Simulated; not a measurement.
# Al4Se2O2, r2SCAN: a self-consistent calculation at fixed positions

Program: an electronic-structure code (development build), plane waves with its own PAW datasets. The cell is a known structure type with other elements put in, at an estimated volume. It was generated, and needn't be a real material.

## Input

Lengths are in Å, energies in eV and positions fractional. Keys for the starting density, mixing and convergence are left out.

```yaml
crystal:
  lattice:
    - [4.137084, 0.0, 0.0]
    - [0.0, 4.137084, 0.0]
    - [0.0, 0.0, 8.172485]
  atoms:
    - { symbol: Al, position: [0.75, 0.75, 0.16449] }
    - { symbol: Al, position: [0.25, 0.25, 0.83551] }
    - { symbol: Al, position: [0.25, 0.75, 0.5] }
    - { symbol: Al, position: [0.75, 0.25, 0.5] }
    - { symbol: Se, position: [0.25, 0.25, 0.20113] }
    - { symbol: Se, position: [0.75, 0.75, 0.79887] }
    - { symbol: O, position: [0.75, 0.75, 0.411] }
    - { symbol: O, position: [0.25, 0.25, 0.589] }
kpoints:
  mp_grid: { grid: [4, 4, 3], shift: [0.0, 0.0, 0.0] }
magnetization:
  spin_polarized: false
scf:
  occupations: { method: gaussian, width: 0.2343 }
  lower_state_search: "off"
hamiltonian:
  pseudopotentials: { kind: paw }
  xc: r2scan
basis:
  ecutwfc: 500
```

## Result

- Free energy: -14255.5127 eV per cell, -1781.9391 eV per atom (its zero depends on the PAW datasets)
- Energy extrapolated to zero smearing: -14255.4911 eV per cell
- Valence electrons: 56
- k-points at the start of the run: 12
- Spin: not polarised

Electrons near each atom are the smooth valence density's integral over a sphere (radii in Å: Al 1.40, Se 1.40, O 0.95). The spheres may overlap, only waves up to 11 Å⁻¹ are summed, and the values aren't ionic charges.

| Atom | Electrons |
|---|---|
| Al 1 | 1.87 |
| Al 2 | 1.87 |
| Al 3 | 1.93 |
| Al 4 | 1.93 |
| Se 5 | 14.95 |
| Se 6 | 14.95 |
| O 7 | 5.70 |
| O 8 | 5.70 |

Long-wave Fourier components of the smooth valence density, as its integral over the cell times exp(-iG·r), in electrons:

| h k l | d, Å | Re | Im |
|---|---|---|---|
| 0 0 1 | 8.172 | -2.82 | 0.00 |
| 0 0 2 | 4.086 | -15.3 | 0.00 |
| 0 1 1 | 3.691 | -16.6 | 0.00 |
| 0 1 -1 | 3.691 | 16.6 | 0.00 |
| 1 0 1 | 3.691 | -16.6 | 0.00 |
| 1 0 -1 | 3.691 | 16.6 | 0.00 |
| 1 1 0 | 2.925 | -30.3 | 0.00 |
| 1 -1 0 | 2.925 | 30.3 | 0.00 |
| 0 1 2 | 2.907 | -19.4 | 0.00 |
| 0 1 -2 | 2.907 | 19.4 | 0.00 |
| 1 0 2 | 2.907 | -19.4 | 0.00 |
| 1 0 -2 | 2.907 | 19.4 | 0.00 |
| 1 1 1 | 2.754 | 0.22 | 0.00 |
| 1 1 -1 | 2.754 | 0.22 | 0.00 |

This state isn't known to be the ground state.
